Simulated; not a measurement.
# Cu2Al2O4, r2SCAN: a self-consistent calculation at fixed positions

Program: an electronic-structure code (development build), plane waves with its own PAW datasets. The cell is disordered. It was generated, and needn't be a real material.

## Input

Lengths are in Å, energies in eV and positions fractional. Keys for the starting density, mixing and convergence are left out.

```yaml
crystal:
  lattice:
    - [3.998129, -0.084422, -0.040192]
    - [-0.519435, 5.050574, 0.359378]
    - [-0.442207, 0.947716, 4.271326]
  atoms:
    - { symbol: Cu, position: [0.102412, 0.720135, 0.987945] }
    - { symbol: Cu, position: [0.56259, 0.385395, 0.08257] }
    - { symbol: Al, position: [0.008754, 0.222551, 0.833167] }
    - { symbol: Al, position: [0.788212, 0.644404, 0.484606] }
    - { symbol: O, position: [0.813025, 0.067317, 0.450612] }
    - { symbol: O, position: [0.206916, 0.941493, 0.496197] }
    - { symbol: O, position: [0.535641, 0.995922, 0.785152] }
    - { symbol: O, position: [0.484671, 0.945707, 0.217744] }
kpoints:
  mp_grid: { grid: [5, 4, 4], shift: [0.0, 0.0, 0.0] }
magnetization:
  spin_polarized: false
scf:
  occupations: { method: fermi_dirac, width: 0.0156 }
  lower_state_search: "off"
hamiltonian:
  pseudopotentials: { kind: paw }
  xc: r2scan
basis:
  ecutwfc: 500
```

## Result

- Free energy: -16601.6797 eV per cell, -2075.2100 eV per atom (its zero depends on the PAW datasets)
- Energy extrapolated to zero smearing: -16601.6777 eV per cell
- Valence electrons: 68
- k-points at the start of the run: 42
- Spin: not polarised

Electrons near each atom are the smooth valence density's integral over a sphere (radii in Å: Cu 1.40, Al 1.40, O 0.95). The spheres may overlap, only waves up to 11 Å⁻¹ are summed, and the values aren't ionic charges.

| Atom | Electrons |
|---|---|
| Cu 1 | 18.73 |
| Cu 2 | 18.68 |
| Al 3 | 2.21 |
| Al 4 | 2.39 |
| O 5 | 5.63 |
| O 6 | 5.55 |
| O 7 | 5.55 |
| O 8 | 5.61 |

Long-wave Fourier components of the smooth valence density, as the integral over the cell of the density times exp(-iG·r), in electrons:

| h k l | d, Å | Re | Im |
|---|---|---|---|
| 0 1 0 | 4.845 | 3.29 | 6.80 |
| 0 0 1 | 4.190 | 22.3 | -7.60 |
| 1 0 0 | 3.955 | -7.18 | -1.98 |
| 0 1 1 | 3.734 | -24.0 | 10.5 |
| 1 -1 0 | 3.217 | -13.3 | -21.3 |
| 1 0 -1 | 3.003 | -7.81 | -11.2 |
| 1 -1 -1 | 2.939 | -1.60 | -15.8 |
| 1 1 0 | 2.931 | 17.1 | 15.5 |
| 0 1 -1 | 2.802 | -12.9 | 1.80 |
| 1 0 1 | 2.764 | -1.37 | 3.48 |
| 1 1 1 | 2.535 | 9.97 | 9.11 |
| 0 2 0 | 2.422 | 1.30 | 10.3 |
| 0 2 1 | 2.413 | -6.18 | 5.47 |
| 1 1 -1 | 2.287 | 10.3 | 21.7 |

This state isn't known to be the ground state.
